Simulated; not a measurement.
# Rb2Cl6Co2, PBE: a self-consistent calculation at fixed positions

Program: an electronic-structure code (development build), plane waves with its own PAW datasets. The cell is a known structure type with other elements put in, then strained and with its atoms displaced. It was generated, and needn't be a real material.

## Input

Lengths are in Å, energies in eV and positions fractional. Keys for the starting density, mixing and convergence are left out.

```yaml
crystal:
  lattice:
    - [6.74896, 0.065239, 0.160582]
    - [-3.317981, 6.044973, -0.081044]
    - [0.136362, -0.000739, 5.922455]
  atoms:
    - { symbol: Rb, position: [0.334843, 0.674463, 0.748849] }
    - { symbol: Rb, position: [0.668627, 0.331452, 0.239686] }
    - { symbol: Cl, position: [0.160376, 0.850099, 0.239745] }
    - { symbol: Cl, position: [0.31357, 0.157246, 0.755769] }
    - { symbol: Cl, position: [0.165464, 0.321103, 0.267005] }
    - { symbol: Cl, position: [0.816355, 0.152687, 0.748582] }
    - { symbol: Cl, position: [0.68068, 0.832606, 0.247132] }
    - { symbol: Cl, position: [0.863952, 0.697116, 0.748779] }
    - { symbol: Co, position: [0.985086, 0.981554, 0.011986] }
    - { symbol: Co, position: [0.007565, 0.001702, 0.50037] }
kpoints:
  mp_grid: { grid: [3, 3, 3], shift: [0.0, 0.0, 0.5] }
magnetization:
  spin_polarized: false
scf:
  occupations: { method: fermi_dirac }
  lower_state_search: "off"
hamiltonian:
  pseudopotentials: { kind: paw }
  xc: pbe
basis:
  ecutwfc: 420
```

## Result

- Free energy: -23274.2243 eV per cell, -2327.4224 eV per atom (its zero depends on the PAW datasets)
- Energy extrapolated to zero smearing: -23274.0509 eV per cell
- Valence electrons: 94
- k-points at the start of the run: 14
- Spin: not polarised

Electrons near each atom are the smooth valence density's integral over a sphere (radii in Å: Rb 1.40, Cl 1.28, Co 1.39). The spheres may overlap, only waves up to 11 Å⁻¹ are summed, and the values aren't ionic charges.

| Atom | Electrons |
|---|---|
| Rb 1 | 7.45 |
| Rb 2 | 7.46 |
| Cl 3 | 6.27 |
| Cl 4 | 6.23 |
| Cl 5 | 6.22 |
| Cl 6 | 6.21 |
| Cl 7 | 6.26 |
| Cl 8 | 6.25 |
| Co 9 | 16.56 |
| Co 10 | 16.50 |

Long-wave Fourier components of the smooth valence density, as the integral over the cell of the density times exp(-iG·r), in electrons:

| h k l | d, Å | Re | Im |
|---|---|---|---|
| 0 1 0 | 6.077 | 32.9 | 2.09 |
| 1 0 0 | 5.944 | 31.5 | 0.47 |
| 0 0 1 | 5.918 | 0.33 | -1.04 |
| 1 -1 0 | 5.849 | 31.2 | -1.67 |
| 1 0 1 | 4.282 | 2.00 | 1.56 |
| 1 -1 1 | 4.248 | -2.63 | -3.27 |
| 0 1 -1 | 4.242 | 2.98 | 2.22 |
| 0 1 1 | 4.237 | -2.46 | 2.02 |
| 1 0 -1 | 4.111 | -2.96 | 3.27 |
| 1 -1 -1 | 4.077 | 1.65 | 1.31 |
| 1 1 0 | 3.502 | 28.1 | 3.10 |
| 1 -2 0 | 3.444 | 28.0 | -3.28 |
| 2 -1 0 | 3.371 | 27.7 | -2.54 |
| 1 1 1 | 3.045 | -0.79 | 2.68 |

This state isn't known to be the ground state. Spin polarisation was switched off, and a magnetic state may lie much lower.
